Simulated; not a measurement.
# ScS2Cu, a composed functional: a self-consistent calculation at fixed positions

Program: an electronic-structure code (development build), plane waves with its own PAW datasets. The cell is a known structure type with other elements put in, at an estimated volume. It was generated, and needn't be a real material.

## Input

Lengths are in Å, energies in eV and positions fractional. Keys for the starting density, mixing and convergence are left out.

```yaml
crystal:
  lattice:
    - [1.865127, 3.23049, 0.0]
    - [-1.865127, 3.23049, 0.0]
    - [-1.865127, 1.076826, 6.60823]
  atoms:
    - { symbol: Sc, position: [0.5, 0.0, 0.5] }
    - { symbol: S, position: [0.1052, 0.7896, 0.3156] }
    - { symbol: S, position: [0.8948, 0.2104, 0.6844] }
    - { symbol: Cu, position: [0.0, 0.0, 0.0] }
kpoints:
  mp_grid: { grid: [6, 6, 3], shift: [0.0, 0.5, 0.5] }
magnetization:
  spin_polarized: false
scf:
  occupations: { method: fermi_dirac }
  lower_state_search: "off"
hamiltonian:
  pseudopotentials: { kind: paw }
  xc:
    exchange: { pbe: { weight: 1.0, kappa: 0.664, mu: 0.195 } }
    correlation: pbesol
basis:
  ecutwfc: 420
```

## Result

- Free energy: -10551.8472 eV per cell, -2637.9618 eV per atom (its zero depends on the PAW datasets)
- Energy extrapolated to zero smearing: -10551.8471 eV per cell
- Valence electrons: 42
- k-points at the start of the run: 33
- Spin: not polarised

Electrons near each atom are the smooth valence density's integral over a sphere (radii in Å: Sc 1.40, S 1.32, Cu 1.40). The spheres may overlap, only waves up to 11 Å⁻¹ are summed, and the values aren't ionic charges.

| Atom | Electrons |
|---|---|
| Sc 1 | 9.88 |
| S 2 | 5.66 |
| S 3 | 5.66 |
| Cu 4 | 18.79 |

Long-wave Fourier components of the smooth valence density, as the integral over the cell of the density times exp(-iG·r), in electrons:

| h k l | d, Å | Re | Im |
|---|---|---|---|
| 0 0 1 | 6.608 | 4.23 | 0.00 |
| 0 0 2 | 3.304 | 17.7 | 0.00 |
| 1 0 0 | 3.188 | 13.0 | 0.00 |
| 1 1 0 | 3.188 | 13.0 | 0.00 |
| 0 1 1 | 3.188 | 13.0 | 0.00 |
| 1 0 -1 | 3.071 | 22.5 | 0.00 |
| 1 1 1 | 3.071 | 22.5 | 0.00 |
| 0 1 0 | 3.071 | 22.5 | 0.00 |
| 1 0 1 | 2.706 | 15.8 | 0.00 |
| 0 1 2 | 2.706 | 15.8 | 0.00 |
| 1 1 -1 | 2.706 | 15.8 | 0.00 |
| 1 0 -2 | 2.505 | 4.30 | 0.00 |
| 0 1 -1 | 2.505 | 4.30 | 0.00 |
| 1 1 2 | 2.505 | 4.30 | 0.00 |

This state isn't known to be the ground state.
